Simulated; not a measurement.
# Ru2Pr2Si2, PBEsol: a self-consistent calculation at fixed positions

Program: an electronic-structure code (development build), plane waves with its own PAW datasets. The cell matches entry 1536472 of the Crystallography Open Database, at 1.047 times its volume per atom.

## Input

Lengths are in Å, energies in eV and positions fractional. Keys for the starting density, mixing and convergence are left out.

```yaml
crystal:
  lattice:
    - [4.256196, 0.0, 0.0]
    - [0.0, 4.256196, 0.0]
    - [0.0, 0.0, 6.98536]
  atoms:
    - { symbol: Ru, position: [0.75, 0.25, 0.0] }
    - { symbol: Ru, position: [0.25, 0.75, 0.0] }
    - { symbol: Pr, position: [0.25, 0.25, 0.676] }
    - { symbol: Pr, position: [0.75, 0.75, 0.324] }
    - { symbol: Si, position: [0.25, 0.25, 0.173] }
    - { symbol: Si, position: [0.75, 0.75, 0.827] }
kpoints:
  mp_grid: { grid: [4, 4, 3], shift: [0.0, 0.0, 0.0] }
magnetization:
  spin_polarized: false
scf:
  occupations: { method: fermi_dirac }
  lower_state_search: "off"
hamiltonian:
  pseudopotentials: { kind: paw }
  xc: pbesol
basis:
  ecutwfc: 420
```

## Result

- Free energy: -26562.5406 eV per cell, -4427.0901 eV per atom (its zero depends on the PAW datasets)
- Energy extrapolated to zero smearing: -26562.0963 eV per cell
- Valence electrons: 66
- k-points at the start of the run: 12
- Spin: not polarised

Electrons near each atom are the smooth valence density's integral over a sphere (radii in Å: Ru 1.40, Pr 1.40, Si 1.40). The spheres may overlap, only waves up to 11 Å⁻¹ are summed, and the values aren't ionic charges.

| Atom | Electrons |
|---|---|
| Ru 1 | 15.36 |
| Ru 2 | 15.36 |
| Pr 3 | 10.42 |
| Pr 4 | 10.42 |
| Si 5 | 3.68 |
| Si 6 | 3.68 |

Long-wave Fourier components of the smooth valence density, as its integral over the cell times exp(-iG·r), in electrons:

| h k l | d, Å | Re | Im |
|---|---|---|---|
| 0 0 1 | 6.985 | 22.3 | 0.00 |
| 0 1 1 | 3.635 | 9.67 | 0.00 |
| 0 1 -1 | 3.635 | -9.67 | 0.00 |
| 1 0 1 | 3.635 | 9.67 | 0.00 |
| 1 0 -1 | 3.635 | -9.67 | 0.00 |
| 0 0 2 | 3.493 | 11.7 | 0.00 |
| 1 1 0 | 3.010 | 6.05 | 0.00 |
| 1 -1 0 | 3.010 | -6.05 | 0.00 |
| 1 1 1 | 2.764 | 21.5 | 0.00 |
| 1 1 -1 | 2.764 | 21.5 | 0.00 |
| 1 -1 1 | 2.764 | -21.5 | 0.00 |
| 1 -1 -1 | 2.764 | -21.5 | 0.00 |
| 0 1 2 | 2.700 | -8.72 | 0.00 |
| 0 1 -2 | 2.700 | 8.72 | 0.00 |

This state isn't known to be the ground state.
